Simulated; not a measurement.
# C2H6, HSE06: a self-consistent calculation at fixed positions

Program: an electronic-structure code (development build), plane waves with its own PAW datasets. The system is an isolated atom, molecule or cluster in a periodic box.

## Input

Lengths are in Å, energies in eV and positions fractional. Keys for the starting density, mixing and convergence are left out.

```yaml
crystal:
  lattice:
    - [9.909715, 0.0, 0.0]
    - [0.0, 10.139166, 0.0]
    - [0.0, 0.0, 10.034475]
  atoms:
    - { symbol: C, position: [0.531531335, 0.459638206, 0.447468817] }
    - { symbol: C, position: [0.471676252, 0.554120967, 0.543320312] }
    - { symbol: H, position: [0.528828488, 0.357720716, 0.484453524] }
    - { symbol: H, position: [0.471115535, 0.458086696, 0.361452868] }
    - { symbol: H, position: [0.633996538, 0.482511004, 0.425086347] }
    - { symbol: H, position: [0.53514349, 0.642279284, 0.556477587] }
    - { symbol: H, position: [0.366003462, 0.584194136, 0.514754766] }
    - { symbol: H, position: [0.464538882, 0.50606247, 0.638547132] }
kpoints:
  mp_grid: { grid: [1, 1, 1], shift: [0, 0, 0] }
magnetization:
  spin_polarized: false
scf:
  occupations: { method: fermi_dirac }
hamiltonian:
  pseudopotentials: { kind: paw }
  xc: hse06
basis:
  ecutwfc: 420
```

## Result

- Free energy: -598.9348 eV per cell, -74.8668 eV per atom (its zero depends on the PAW datasets)
- Valence electrons: 14
- k-points at the start of the run: 1
- Spin: not polarised

Electrons near each atom are the smooth valence density's integral over a sphere (radii in Å: C 1.06, H 0.66). The spheres may overlap, only waves up to 11 Å⁻¹ are summed, and the values aren't ionic charges.

| Atom | Electrons |
|---|---|
| C 1 | 4.77 |
| C 2 | 4.67 |
| H 3 | 0.88 |
| H 4 | 0.94 |
| H 5 | 0.91 |
| H 6 | 0.87 |
| H 7 | 0.84 |
| H 8 | 0.91 |

Long-wave Fourier components of the smooth valence density, as its integral over the cell times exp(-iG·r), in electrons:

| h k l | d, Å | Re | Im |
|---|---|---|---|
| 0 1 0 | 10.139 | -12.2 | 0.48 |
| 0 0 1 | 10.034 | -12.2 | -0.32 |
| 1 0 0 | 9.910 | -12.6 | 0.07 |
| 0 1 1 | 7.132 | 9.29 | -0.11 |
| 0 1 -1 | 7.132 | 11.8 | -0.89 |
| 1 1 0 | 7.087 | 11.7 | -0.40 |
| 1 -1 0 | 7.087 | 10.1 | 0.30 |
| 1 0 1 | 7.051 | 11.7 | 0.12 |
| 1 0 -1 | 7.051 | 10.1 | -0.30 |
| 1 1 1 | 5.789 | -9.75 | 0.14 |
| 1 1 -1 | 5.789 | -10.6 | 0.74 |
| 1 -1 1 | 5.789 | -10.6 | -0.54 |
| 1 -1 -1 | 5.789 | -6.81 | -0.04 |
| 0 2 0 | 5.070 | 7.99 | -0.67 |

This state isn't known to be the ground state.
